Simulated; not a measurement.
# Nd2Ni10, PBE +U: a self-consistent calculation at fixed positions

Program: an electronic-structure code (development build), plane waves with its own PAW datasets. The cell matches entry 1537879 of the Crystallography Open Database, at 0.966 times its volume per atom.

## Input

Lengths are in Å, energies in eV and positions fractional. Keys for the starting density, mixing and convergence are left out.

```yaml
crystal:
  lattice:
    - [2.44955816, 4.24275731, 0.0]
    - [7.34867448, -4.24275731, 0.0]
    - [0.0, 0.0, 3.93036451]
  atoms:
    - { symbol: Nd, position: [0.0, 0.0, 0.0], spin: 3.0 }
    - { symbol: Nd, position: [0.5, 0.5, 0.0], spin: -3.0 }
    - { symbol: Ni, position: [0.0, 0.3333, 0.0], spin: 2.0 }
    - { symbol: Ni, position: [0.5, 0.8333, 0.0], spin: -2.0 }
    - { symbol: Ni, position: [0.49995, 0.16665, 0.0], spin: 2.0 }
    - { symbol: Ni, position: [0.99995, 0.66665, 0.0], spin: -2.0 }
    - { symbol: Ni, position: [0.25, 0.25, 0.5], spin: 2.0 }
    - { symbol: Ni, position: [0.75, 0.75, 0.5], spin: -2.0 }
    - { symbol: Ni, position: [0.0, 0.5, 0.5], spin: 2.0 }
    - { symbol: Ni, position: [0.5, 0.0, 0.5], spin: -2.0 }
    - { symbol: Ni, position: [0.25, 0.75, 0.5], spin: 2.0 }
    - { symbol: Ni, position: [0.75, 0.25, 0.5], spin: -2.0 }
kpoints:
  mp_grid: { grid: [4, 2, 5], shift: [0.5, 0.5, 0.0] }
magnetization:
  spin_polarized: true
scf:
  occupations: { method: fermi_dirac }
hamiltonian:
  pseudopotentials: { kind: paw }
  xc: pbe
  hubbard:
    projectors: all-electron-ortho-atomic
    sites:
      - { species: Nd, l: f, u_eff: 4.15 }
      - { species: Ni, l: d, u_eff: 6.29 }
basis:
  ecutwfc: 420
```

## Result

- Free energy: -73034.9279 eV per cell, -6086.2440 eV per atom (its zero depends on the PAW datasets)
- Energy extrapolated to zero smearing: -73034.8454 eV per cell
- Valence electrons: 208
- k-points at the start of the run: 20 (the crystal's symmetry wasn't imposed)
- Spin: collinear

Electrons near each atom are the smooth valence density's integral over a sphere (radii in Å: Nd 1.40, Ni 1.38). The spheres may overlap, only waves up to 11 Å⁻¹ are summed, and the values aren't ionic charges. The spin moments are the program's own, from other spheres that don't overlap.

| Atom | Electrons | Spin moment, μB |
|---|---|---|
| Nd 1 | 11.61 | 3.02 |
| Nd 2 | 11.62 | -3.05 |
| Ni 3 | 17.97 | 0.90 |
| Ni 4 | 17.98 | -0.90 |
| Ni 5 | 18.14 | -0.07 |
| Ni 6 | 17.98 | -0.91 |
| Ni 7 | 17.92 | 0.90 |
| Ni 8 | 17.95 | -0.89 |
| Ni 9 | 17.94 | 0.89 |
| Ni 10 | 17.92 | -0.93 |
| Ni 11 | 17.94 | 0.89 |
| Ni 12 | 17.90 | -0.94 |

Long-wave Fourier components of the smooth valence density, as its integral over the cell times exp(-iG·r), in electrons:

| h k l | d, Å | Re | Im |
|---|---|---|---|
| 0 1 0 | 8.486 | 0.03 | -0.04 |
| 1 0 0 | 4.899 | -0.11 | 0.02 |
| 0 2 0 | 4.243 | -43.7 | -0.10 |
| 1 1 0 | 4.243 | -43.7 | 0.10 |
| 1 -1 0 | 4.243 | -43.7 | -0.10 |
| 0 0 1 | 3.930 | -12.8 | 0.00 |
| 0 1 1 | 3.566 | 0.06 | -0.14 |
| 0 1 -1 | 3.566 | 0.06 | -0.14 |
| 1 2 0 | 3.207 | 0.08 | 0.10 |
| 1 -2 0 | 3.207 | 0.07 | -0.12 |
| 1 0 1 | 3.066 | -0.12 | 0.01 |
| 1 0 -1 | 3.066 | -0.12 | 0.01 |
| 0 2 1 | 2.883 | 12.3 | -0.09 |
| 0 2 -1 | 2.883 | 12.3 | -0.09 |

A later search on this cell and these settings reached a lower state, so the state above isn't the ground state. An open f shell has many self-consistent states, and a run often ends in a higher one.
